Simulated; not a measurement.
# Mn5Pt5Sb5, r2SCAN: a self-consistent calculation at fixed positions

Program: an electronic-structure code (development build), plane waves with its own PAW datasets. The cell is a slab in vacuum. It was generated, and needn't be a real material.

## Input

Lengths are in Å, energies in eV and positions fractional. Keys for the starting density, mixing and convergence are left out.

```yaml
crystal:
  lattice:
    - [4.471443, 0.0, 0.0]
    - [-0.245367, 6.203352, 0.0]
    - [0.0, 0.0, 19.204987]
  atoms:
    - { symbol: Mn, position: [0.768944, 0.50862, 0.05678] }
    - { symbol: Mn, position: [0.28474, 0.976234, 0.177765] }
    - { symbol: Mn, position: [0.739935, 0.454915, 0.278925] }
    - { symbol: Mn, position: [0.30041, 0.944865, 0.397086] }
    - { symbol: Mn, position: [0.801061, 0.467828, 0.508658] }
    - { symbol: Pt, position: [0.264768, 0.729263, 0.059114] }
    - { symbol: Pt, position: [0.768308, 0.237964, 0.175711] }
    - { symbol: Pt, position: [0.250131, 0.701163, 0.28301] }
    - { symbol: Pt, position: [0.769361, 0.18902, 0.388524] }
    - { symbol: Pt, position: [0.325344, 0.725886, 0.508226] }
    - { symbol: Sb, position: [0.259096, 0.260079, 0.048687] }
    - { symbol: Sb, position: [0.757243, 0.729772, 0.166871] }
    - { symbol: Sb, position: [0.267864, 0.236747, 0.289778] }
    - { symbol: Sb, position: [0.752378, 0.687025, 0.399617] }
    - { symbol: Sb, position: [0.353669, 0.186049, 0.506824] }
kpoints:
  mp_grid: { grid: [4, 3, 1], shift: [0.0, 0.0, 0.0] }
magnetization:
  spin_polarized: false
scf:
  occupations: { method: fermi_dirac }
  lower_state_search: "off"
hamiltonian:
  pseudopotentials: { kind: paw }
  xc: r2scan
basis:
  ecutwfc: 500
```

## Result

- Free energy: -114688.0449 eV per cell, -7645.8697 eV per atom (its zero depends on the PAW datasets)
- Energy extrapolated to zero smearing: -114687.6207 eV per cell
- Valence electrons: 240
- k-points at the start of the run: 7
- Spin: not polarised

Electrons near each atom are the smooth valence density's integral over a sphere (radii in Å: Mn 1.40, Pt 1.40, Sb 1.40). The spheres may overlap, only waves up to 11 Å⁻¹ are summed, and the values aren't ionic charges.

| Atom | Electrons |
|---|---|
| Mn 1 | 14.39 |
| Mn 2 | 14.40 |
| Mn 3 | 14.76 |
| Mn 4 | 14.63 |
| Mn 5 | 14.26 |
| Pt 6 | 16.82 |
| Pt 7 | 16.88 |
| Pt 8 | 16.89 |
| Pt 9 | 16.90 |
| Pt 10 | 16.85 |
| Sb 11 | 12.96 |
| Sb 12 | 13.12 |
| Sb 13 | 13.18 |
| Sb 14 | 13.13 |
| Sb 15 | 13.05 |

Long-wave Fourier components of the smooth valence density, as its integral over the cell times exp(-iG·r), in electrons:

| h k l | d, Å | Re | Im |
|---|---|---|---|
| 0 0 1 | 19.205 | -28.2 | -131 |
| 0 0 2 | 9.602 | 23.8 | -7.97 |
| 0 0 3 | 6.402 | -20.5 | -29.5 |
| 0 1 0 | 6.203 | -17.0 | 3.98 |
| 0 1 1 | 5.903 | -7.10 | 2.13 |
| 0 1 -1 | 5.903 | -6.38 | -0.46 |
| 0 1 2 | 5.211 | -8.15 | 16.3 |
| 0 1 -2 | 5.211 | -16.0 | -1.35 |
| 0 0 4 | 4.801 | 23.9 | -20.1 |
| 1 0 0 | 4.468 | -14.7 | -9.16 |
| 0 1 3 | 4.455 | -2.95 | -14.1 |
| 0 1 -3 | 4.455 | -20.3 | 5.98 |
| 1 0 1 | 4.352 | 14.5 | 0.57 |
| 1 0 -1 | 4.352 | 7.11 | -6.32 |

This state isn't known to be the ground state.
